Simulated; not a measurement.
# In4Co2Te2O12, PBE: a self-consistent calculation at fixed positions

Program: an electronic-structure code (development build), plane waves with its own PAW datasets. The cell is a slab in vacuum. It was generated, and needn't be a real material.

## Input

Lengths are in Å, energies in eV and positions fractional. Keys for the starting density, mixing and convergence are left out.

```yaml
crystal:
  lattice:
    - [5.625621, 0.0, 0.0]
    - [-2.913488, 4.868185, 0.0]
    - [0.0, 0.0, 16.209661]
  atoms:
    - { symbol: In, position: [0.707525, 0.294922, 0.033237] }
    - { symbol: In, position: [0.417141, 0.639567, 0.312818] }
    - { symbol: In, position: [0.063284, 0.936914, 0.178558] }
    - { symbol: In, position: [0.749703, 0.268958, 0.451093] }
    - { symbol: Co, position: [0.756414, 0.315208, 0.235417] }
    - { symbol: Co, position: [0.445577, 0.595425, 0.520063] }
    - { symbol: Te, position: [0.379511, 0.620499, 0.101167] }
    - { symbol: Te, position: [0.079977, 0.954156, 0.380573] }
    - { symbol: O, position: [0.227092, 0.304186, 0.042241] }
    - { symbol: O, position: [0.923163, 0.640997, 0.317843] }
    - { symbol: O, position: [0.710095, 0.801438, 0.034921] }
    - { symbol: O, position: [0.382612, 0.098668, 0.313791] }
    - { symbol: O, position: [0.558673, 0.941561, 0.171844] }
    - { symbol: O, position: [0.250586, 0.256327, 0.446719] }
    - { symbol: O, position: [0.061416, 0.448245, 0.170162] }
    - { symbol: O, position: [0.79401, 0.788179, 0.447376] }
    - { symbol: O, position: [0.231191, 0.796088, 0.036117] }
    - { symbol: O, position: [0.923073, 0.098991, 0.313937] }
    - { symbol: O, position: [0.581076, 0.471841, 0.168346] }
    - { symbol: O, position: [0.242819, 0.784603, 0.445162] }
kpoints:
  mp_grid: { grid: [4, 4, 1], shift: [0.0, 0.5, 0.0] }
magnetization:
  spin_polarized: false
scf:
  occupations: { method: fermi_dirac }
  lower_state_search: "off"
hamiltonian:
  pseudopotentials: { kind: paw }
  xc: pbe
basis:
  ecutwfc: 420
```

## Result

- Free energy: -53390.0396 eV per cell, -2669.5020 eV per atom (its zero depends on the PAW datasets)
- Energy extrapolated to zero smearing: -53389.7484 eV per cell
- Valence electrons: 190
- k-points at the start of the run: 8
- Spin: not polarised

Electrons near each atom are the smooth valence density's integral over a sphere (radii in Å: In 1.40, Co 1.39, Te 1.40, O 0.95). The spheres may overlap, only waves up to 11 Å⁻¹ are summed, and the values aren't ionic charges.

| Atom | Electrons |
|---|---|
| In 1 | 11.04 |
| In 2 | 11.10 |
| In 3 | 11.03 |
| In 4 | 11.18 |
| Co 5 | 16.87 |
| Co 6 | 16.05 |
| Te 7 | 15.51 |
| Te 8 | 16.45 |
| O 9 | 5.68 |
| O 10 | 5.78 |
| O 11 | 5.57 |
| O 12 | 5.77 |
| O 13 | 5.67 |
| O 14 | 5.77 |
| O 15 | 5.77 |
| O 16 | 5.83 |
| O 17 | 5.59 |
| O 18 | 5.75 |
| O 19 | 5.64 |
| O 20 | 5.64 |

Long-wave Fourier components of the smooth valence density, as its integral over the cell times exp(-iG·r), in electrons:

| h k l | d, Å | Re | Im |
|---|---|---|---|
| 0 0 1 | 16.210 | -11.0 | -106 |
| 0 0 2 | 8.105 | 17.9 | -4.03 |
| 0 0 3 | 5.403 | -9.89 | -28.7 |
| 1 -1 0 | 4.914 | 0.86 | 6.31 |
| 0 1 0 | 4.868 | -12.6 | 6.40 |
| 1 0 0 | 4.827 | -10.9 | -1.01 |
| 1 -1 1 | 4.703 | -20.5 | 7.53 |
| 1 -1 -1 | 4.703 | -9.01 | -3.96 |
| 0 1 1 | 4.662 | -6.13 | -6.73 |
| 0 1 -1 | 4.662 | -3.07 | -4.53 |
| 1 0 1 | 4.626 | 0.92 | -1.08 |
| 1 0 -1 | 4.626 | -5.76 | 9.90 |
| 1 -1 2 | 4.202 | 29.0 | 20.6 |
| 1 -1 -2 | 4.202 | -5.51 | 8.56 |

This state isn't known to be the ground state.
